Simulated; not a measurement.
# Mn2N2, PBE +U: a self-consistent calculation at fixed positions

Program: an electronic-structure code (development build), plane waves with its own PAW datasets. The cell is a known structure type with other elements put in, at an estimated volume. It was generated, and needn't be a real material.

## Input

Lengths are in Å, energies in eV and positions fractional. Keys for the starting density, mixing and convergence are left out.

```yaml
crystal:
  lattice:
    - [4.16477581, 2.0823879, 2.0823879]
    - [2.0823879, 4.16477581, 2.0823879]
    - [2.0823879, 2.0823879, 4.16477581]
  atoms:
    - { symbol: Mn, position: [0.0, 0.0, 0.0], spin: 2.8 }
    - { symbol: Mn, position: [0.5, 0.5, 0.5], spin: -2.8 }
    - { symbol: "N", position: [0.25, 0.25, 0.25] }
    - { symbol: "N", position: [0.75, 0.75, 0.75] }
  symmetry: { detect: false, time_reversal: true }
kpoints:
  mp_grid: { grid: [7, 7, 7], shift: [0.5, 0.5, 0.5] }
magnetization:
  spin_polarized: true
scf:
  occupations: { method: gaussian, width: 0.0865 }
hamiltonian:
  pseudopotentials: { kind: paw }
  xc: pbe
  hubbard:
    projectors: all-electron-ortho-atomic
    sites: [{ species: Mn, l: d, u_eff: 2.05 }]
basis:
  ecutwfc: 420
```

## Result

- Free energy: -8563.8861 eV per cell, -2140.9715 eV per atom (its zero depends on the PAW datasets)
- Energy extrapolated to zero smearing: -8563.8820 eV per cell
- Valence electrons: 40
- k-points at the start of the run: 172
- Spin: collinear
- Total spin moment of the cell: about -7.5 μB

Electrons near each atom are the smooth valence density's integral over a sphere (radii in Å: Mn 1.40, N 1.02). The spheres may overlap, only waves up to 11 Å⁻¹ are summed, and the values aren't ionic charges. The spin moments are the program's own, from other spheres that don't overlap.

| Atom | Electrons | Spin moment, μB |
|---|---|---|
| Mn 1 | 15.00 | -3.34 |
| Mn 2 | 15.00 | -3.34 |
| N 3 | 5.00 | 0.02 |
| N 4 | 5.00 | 0.02 |

Long-wave Fourier components of the smooth valence density, as its integral over the cell times exp(-iG·r), in electrons:

| h k l | d, Å | Re | Im |
|---|---|---|---|
| 0 1 1 | 2.405 | 12.2 | 0.00 |
| 1 0 1 | 2.405 | 12.2 | 0.00 |
| 1 1 0 | 2.405 | 12.2 | 0.00 |
| 2 2 2 | 2.405 | 12.2 | 0.00 |
| 1 1 2 | 2.082 | 20.1 | 0.00 |
| 1 2 1 | 2.082 | 20.1 | 0.00 |
| 2 1 1 | 2.082 | 20.1 | 0.00 |
| 0 1 -1 | 1.472 | 12.1 | 0.00 |
| 1 0 -1 | 1.472 | 12.1 | 0.00 |
| 1 -1 0 | 1.472 | 12.1 | 0.00 |
| 2 3 3 | 1.472 | 12.1 | 0.00 |
| 3 2 3 | 1.472 | 12.1 | 0.00 |
| 3 3 2 | 1.472 | 12.1 | 0.00 |
| 0 0 2 | 1.256 | 6.49 | 0.00 |

This state isn't known to be the ground state.
